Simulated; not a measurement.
# Ni3Cr6, RPBE: a self-consistent calculation at fixed positions

Program: an electronic-structure code (development build), plane waves with its own PAW datasets. The cell is a known structure type with other elements put in, then strained and with its atoms displaced. It was generated, and needn't be a real material.

## Input

Lengths are in Å, energies in eV and positions fractional. Keys for the starting density, mixing and convergence are left out.

```yaml
crystal:
  lattice:
    - [5.830706, 0.049734, 0.019812]
    - [-2.872282, 4.855361, 0.01973]
    - [0.011864, 0.020492, 3.455616]
  atoms:
    - { symbol: Ni, position: [0.247897, 0.991136, 0.010893] }
    - { symbol: Ni, position: [0.758277, 0.742621, 0.990867] }
    - { symbol: Ni, position: [0.002883, 0.256161, 0.00317] }
    - { symbol: Cr, position: [0.574119, 0.997354, 0.501167] }
    - { symbol: Cr, position: [0.43281, 0.422462, 0.48125] }
    - { symbol: Cr, position: [0.015026, 0.575744, 0.506156] }
    - { symbol: Cr, position: [0.993722, 0.977436, 0.513147] }
    - { symbol: Cr, position: [0.331359, 0.672124, 0.977482] }
    - { symbol: Cr, position: [0.668748, 0.349154, 0.996323] }
kpoints:
  mp_grid: { grid: [4, 4, 5], shift: [0.0, 0.0, 0.5] }
magnetization:
  spin_polarized: false
scf:
  occupations: { method: fermi_dirac }
  lower_state_search: "off"
hamiltonian:
  pseudopotentials: { kind: paw }
  xc: rpbe
basis:
  ecutwfc: 420
```

## Result

- Free energy: -37822.3863 eV per cell, -4202.4874 eV per atom (its zero depends on the PAW datasets)
- Energy extrapolated to zero smearing: -37822.2401 eV per cell
- Valence electrons: 138
- k-points at the start of the run: 42
- Spin: not polarised

Electrons near each atom are the smooth valence density's integral over a sphere (radii in Å: Ni 1.38, Cr 1.40). The spheres may overlap, only waves up to 11 Å⁻¹ are summed, and the values aren't ionic charges.

| Atom | Electrons |
|---|---|
| Ni 1 | 18.61 |
| Ni 2 | 18.79 |
| Ni 3 | 18.46 |
| Cr 4 | 13.80 |
| Cr 5 | 13.85 |
| Cr 6 | 13.99 |
| Cr 7 | 14.43 |
| Cr 8 | 14.51 |
| Cr 9 | 14.53 |

Long-wave Fourier components of the smooth valence density, as its integral over the cell times exp(-iG·r), in electrons:

| h k l | d, Å | Re | Im |
|---|---|---|---|
| 1 0 0 | 5.043 | 7.72 | -0.51 |
| 1 -1 0 | 4.967 | 5.61 | -3.24 |
| 0 1 0 | 4.879 | 4.70 | 3.47 |
| 0 0 1 | 3.455 | 22.8 | 1.36 |
| 2 -1 0 | 2.915 | 4.11 | 14.4 |
| 1 0 1 | 2.866 | 2.33 | 1.01 |
| 1 1 0 | 2.862 | 3.75 | -9.99 |
| 1 -1 -1 | 2.837 | 3.45 | -0.52 |
| 1 -1 1 | 2.836 | 0.74 | -1.93 |
| 0 1 1 | 2.836 | -2.17 | -0.33 |
| 1 0 -1 | 2.835 | 4.72 | -1.11 |
| 1 -2 0 | 2.820 | 0.55 | -10.9 |
| 0 1 -1 | 2.804 | 3.26 | 0.11 |
| 2 0 0 | 2.522 | 5.82 | -0.86 |

This state isn't known to be the ground state.
